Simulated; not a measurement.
# HfF3OH, r2SCAN: a self-consistent calculation at fixed positions

Program: an electronic-structure code (development build), plane waves with its own PAW datasets. The system is an isolated atom, molecule or cluster in a periodic box.

## Input

Lengths are in Å, energies in eV and positions fractional. Keys for the starting density, mixing and convergence are left out.

```yaml
crystal:
  lattice:
    - [14.553163, 0.0, 0.0]
    - [0.0, 13.164838, 0.0]
    - [0.0, 0.0, 14.791478]
  atoms:
    - { symbol: Hf, position: [0.500918152, 0.531542588, 0.500516823] }
    - { symbol: F, position: [0.542442542, 0.489259044, 0.351855515] }
    - { symbol: F, position: [0.642382696, 0.604669405, 0.528919205] }
    - { symbol: F, position: [0.453829793, 0.581438239, 0.648144485] }
    - { symbol: O, position: [0.364243816, 0.464513233, 0.483617514] }
    - { symbol: H, position: [0.357617304, 0.395330595, 0.501225433] }
kpoints:
  mp_grid: { grid: [1, 1, 1], shift: [0.0, 0.0, 0.0] }
magnetization:
  spin_polarized: false
scf:
  occupations: { method: fermi_dirac }
  lower_state_search: "off"
hamiltonian:
  pseudopotentials: { kind: paw }
  xc: r2scan
basis:
  ecutwfc: 500
```

## Result

- Free energy: -18745.4679 eV per cell, -3124.2446 eV per atom (its zero depends on the PAW datasets)
- Energy extrapolated to zero smearing: -18745.4678 eV per cell
- Valence electrons: 54
- k-points at the start of the run: 1
- Spin: not polarised

Electrons near each atom are the smooth valence density's integral over a sphere (radii in Å: Hf 1.40, F 0.96, O 0.95, H 0.66). The spheres may overlap, only waves up to 11 Å⁻¹ are summed, and the values aren't ionic charges.

| Atom | Electrons |
|---|---|
| Hf 1 | 23.24 |
| F 2 | 6.60 |
| F 3 | 6.61 |
| F 4 | 6.59 |
| O 5 | 5.79 |
| H 6 | 1.08 |

Long-wave Fourier components of the smooth valence density, as its integral over the cell times exp(-iG·r), in electrons:

| h k l | d, Å | Re | Im |
|---|---|---|---|
| 0 0 1 | 14.791 | -47.1 | 0.76 |
| 1 0 0 | 14.553 | -47.4 | 0.29 |
| 0 1 0 | 13.165 | -49.8 | 10.4 |
| 1 0 1 | 10.374 | 42.6 | -0.75 |
| 1 0 -1 | 10.374 | 39.2 | 0.14 |
| 0 1 1 | 9.834 | 39.2 | -8.73 |
| 0 1 -1 | 9.834 | 47.7 | -9.23 |
| 1 1 0 | 9.763 | 40.3 | -8.70 |
| 1 -1 0 | 9.763 | 47.8 | 9.52 |
| 1 1 1 | 8.148 | -32.0 | 7.09 |
| 1 1 -1 | 8.148 | -36.1 | 7.53 |
| 1 -1 1 | 8.148 | -47.6 | -8.87 |
| 1 -1 -1 | 8.148 | -36.8 | -7.63 |
| 0 0 2 | 7.396 | 32.0 | -1.42 |

This state isn't known to be the ground state.
